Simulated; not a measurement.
# V2H6Si6, a composed functional +U: a self-consistent calculation at fixed positions

Program: an electronic-structure code (development build), plane waves with its own PAW datasets. The cell is a known structure type with other elements put in, then strained and with its atoms displaced. It was generated, and needn't be a real material.

## Input

Lengths are in Å, energies in eV and positions fractional. Keys for the starting density, mixing and convergence are left out.

```yaml
crystal:
  lattice:
    - [0.013825, 4.459725, 4.553139]
    - [4.635015, 0.037372, 4.529592]
    - [4.632128, 4.43329, 0.04026]
  atoms:
    - { symbol: V, position: [0.245756, 0.252503, 0.259866] }
    - { symbol: V, position: [0.744569, 0.765199, 0.73948] }
    - { symbol: H, position: [0.754841, 0.239616, 0.246207] }
    - { symbol: H, position: [0.24085, 0.758412, 0.252713] }
    - { symbol: H, position: [0.245168, 0.756843, 0.751282] }
    - { symbol: H, position: [0.750723, 0.235705, 0.757826] }
    - { symbol: H, position: [0.252927, 0.245137, 0.754075] }
    - { symbol: H, position: [0.753907, 0.754065, 0.244195] }
    - { symbol: Si, position: [0.874419, 0.121117, 0.131988] }
    - { symbol: Si, position: [0.121777, 0.87449, 0.134689] }
    - { symbol: Si, position: [0.123492, 0.868169, 0.884644] }
    - { symbol: Si, position: [0.867378, 0.115326, 0.884751] }
    - { symbol: Si, position: [0.122797, 0.137336, 0.871082] }
    - { symbol: Si, position: [0.873336, 0.877938, 0.12455] }
kpoints:
  mp_grid: { grid: [4, 4, 4], shift: [0.5, 0.5, 0.0] }
magnetization:
  spin_polarized: false
scf:
  occupations: { method: methfessel_paxton, width: 0.038 }
  lower_state_search: "off"
hamiltonian:
  pseudopotentials: { kind: paw }
  xc: { exchange: { slater: 0.61, rpw86: 0.39 }, correlation: vwn5 }
  hubbard:
    projectors: all-electron-ortho-atomic
    sites: [{ species: V, l: d, u_eff: 1.36 }]
basis:
  ecutwfc: 420
```

## Result

- Free energy: -9563.6387 eV per cell, -683.1170 eV per atom (its zero depends on the PAW datasets)
- Energy extrapolated to zero smearing: -9563.6388 eV per cell
- Valence electrons: 56
- k-points at the start of the run: 32
- Spin: not polarised

Electrons near each atom are the smooth valence density's integral over a sphere (radii in Å: V 1.40, H 0.66, Si 1.40). The spheres may overlap, only waves up to 11 Å⁻¹ are summed, and the values aren't ionic charges.

| Atom | Electrons |
|---|---|
| V 1 | 11.60 |
| V 2 | 11.60 |
| H 3 | 1.03 |
| H 4 | 1.06 |
| H 5 | 0.98 |
| H 6 | 1.04 |
| H 7 | 1.03 |
| H 8 | 1.02 |
| Si 9 | 7.72 |
| Si 10 | 7.79 |
| Si 11 | 7.58 |
| Si 12 | 7.86 |
| Si 13 | 7.40 |
| Si 14 | 7.97 |

Eigenvalues of the Hubbard occupation matrices (for one spin):

- V 1 3d: 0.04 0.04 0.06 0.85 0.85
- V 2 3d: 0.04 0.04 0.06 0.85 0.86

Long-wave Fourier components of the smooth valence density, as its integral over the cell times exp(-iG·r), in electrons:

| h k l | d, Å | Re | Im |
|---|---|---|---|
| 1 1 1 | 5.258 | 12.1 | -0.11 |
| 1 0 0 | 5.238 | 11.7 | 0.23 |
| 0 1 0 | 5.199 | 12.7 | 0.06 |
| 0 0 1 | 5.195 | 10.3 | -0.42 |
| 0 1 1 | 4.627 | -9.03 | 0.75 |
| 1 1 0 | 4.521 | -9.23 | 1.20 |
| 1 0 1 | 4.428 | -9.15 | -0.76 |
| 1 2 1 | 3.239 | 19.2 | -1.21 |
| 1 0 -1 | 3.228 | 19.3 | 1.00 |
| 1 1 2 | 3.203 | 19.0 | -0.42 |
| 1 -1 0 | 3.195 | 19.2 | 1.64 |
| 2 1 1 | 3.186 | 18.9 | 0.20 |
| 0 1 -1 | 3.141 | 18.7 | -0.76 |
| 1 2 2 | 2.781 | 0.71 | 0.00 |

This state isn't known to be the ground state.
